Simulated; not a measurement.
# Cr4O6, PBE: a self-consistent calculation at fixed positions

Program: an electronic-structure code (development build), plane waves with its own PAW datasets. The cell matches entry 1011067 of the Crystallography Open Database, at 1.000 times its volume per atom.

## Input

Lengths are in Å, energies in eV and positions fractional. Keys for the starting density, mixing and convergence are left out.

```yaml
crystal:
  lattice:
    - [5.35, 0.0, 0.0]
    - [3.06863, 4.38246, 0.0]
    - [3.06863, 1.59743, 4.08096]
  atoms:
    - { symbol: Cr, position: [0.1, 0.1, 0.1] }
    - { symbol: Cr, position: [0.4, 0.4, 0.4] }
    - { symbol: Cr, position: [0.9, 0.9, 0.9] }
    - { symbol: Cr, position: [0.6, 0.6, 0.6] }
    - { symbol: O, position: [0.7, 0.8, 0.25] }
    - { symbol: O, position: [0.25, 0.7, 0.8] }
    - { symbol: O, position: [0.8, 0.25, 0.7] }
    - { symbol: O, position: [0.3, 0.2, 0.75] }
    - { symbol: O, position: [0.75, 0.3, 0.2] }
    - { symbol: O, position: [0.2, 0.75, 0.3] }
kpoints:
  mp_grid: { grid: [5, 5, 5], shift: [0.5, 0.5, 0.5] }
magnetization:
  spin_polarized: true
  magnetic_field: -287.57
scf:
  occupations: { method: fermi_dirac }
hamiltonian:
  pseudopotentials: { kind: paw }
  xc: pbe
basis:
  ecutwfc: 420
```

## Result

- Free energy: -16889.6273 eV per cell, -1688.9627 eV per atom (its zero depends on the PAW datasets)
- Energy extrapolated to zero smearing: -16889.5171 eV per cell
- Valence electrons: 92
- k-points at the start of the run: 19
- Spin: collinear
- Total spin moment of the cell: about -0.5 μB

Electrons near each atom are the smooth valence density's integral over a sphere (radii in Å: Cr 1.40, O 0.95). The spheres may overlap, only waves up to 11 Å⁻¹ are summed, and the values aren't ionic charges. The spin moments are the program's own, from other spheres that don't overlap.

| Atom | Electrons | Spin moment, μB |
|---|---|---|
| Cr 1 | 18.85 | -0.05 |
| Cr 2 | 18.85 | -0.05 |
| Cr 3 | 18.85 | -0.05 |
| Cr 4 | 18.85 | -0.05 |
| O 5 | 6.55 | 0.00 |
| O 6 | 6.55 | 0.00 |
| O 7 | 6.55 | 0.00 |
| O 8 | 6.55 | 0.00 |
| O 9 | 6.55 | 0.00 |
| O 10 | 6.55 | 0.00 |

Long-wave Fourier components of the smooth valence density, as its integral over the cell times exp(-iG·r), in electrons:

| h k l | d, Å | Re | Im |
|---|---|---|---|
| 0 1 1 | 3.620 | 21.8 | 0.00 |
| 1 0 1 | 3.620 | 21.8 | 0.00 |
| 1 1 0 | 3.620 | 21.8 | 0.00 |
| 1 2 1 | 2.659 | -35.1 | 0.00 |
| 1 1 2 | 2.659 | -35.1 | 0.00 |
| 2 1 1 | 2.659 | -35.1 | 0.00 |
| 1 0 -1 | 2.470 | 24.6 | 0.00 |
| 1 -1 0 | 2.470 | 24.6 | 0.00 |
| 0 1 -1 | 2.470 | 24.6 | 0.00 |
| 2 2 2 | 2.263 | -45.5 | 0.00 |
| 0 1 2 | 2.168 | -8.24 | 0.00 |
| 0 2 1 | 2.168 | 8.24 | 0.00 |
| 1 0 2 | 2.168 | 8.24 | 0.00 |
| 1 2 0 | 2.168 | -8.24 | 0.00 |

This state isn't known to be the ground state.
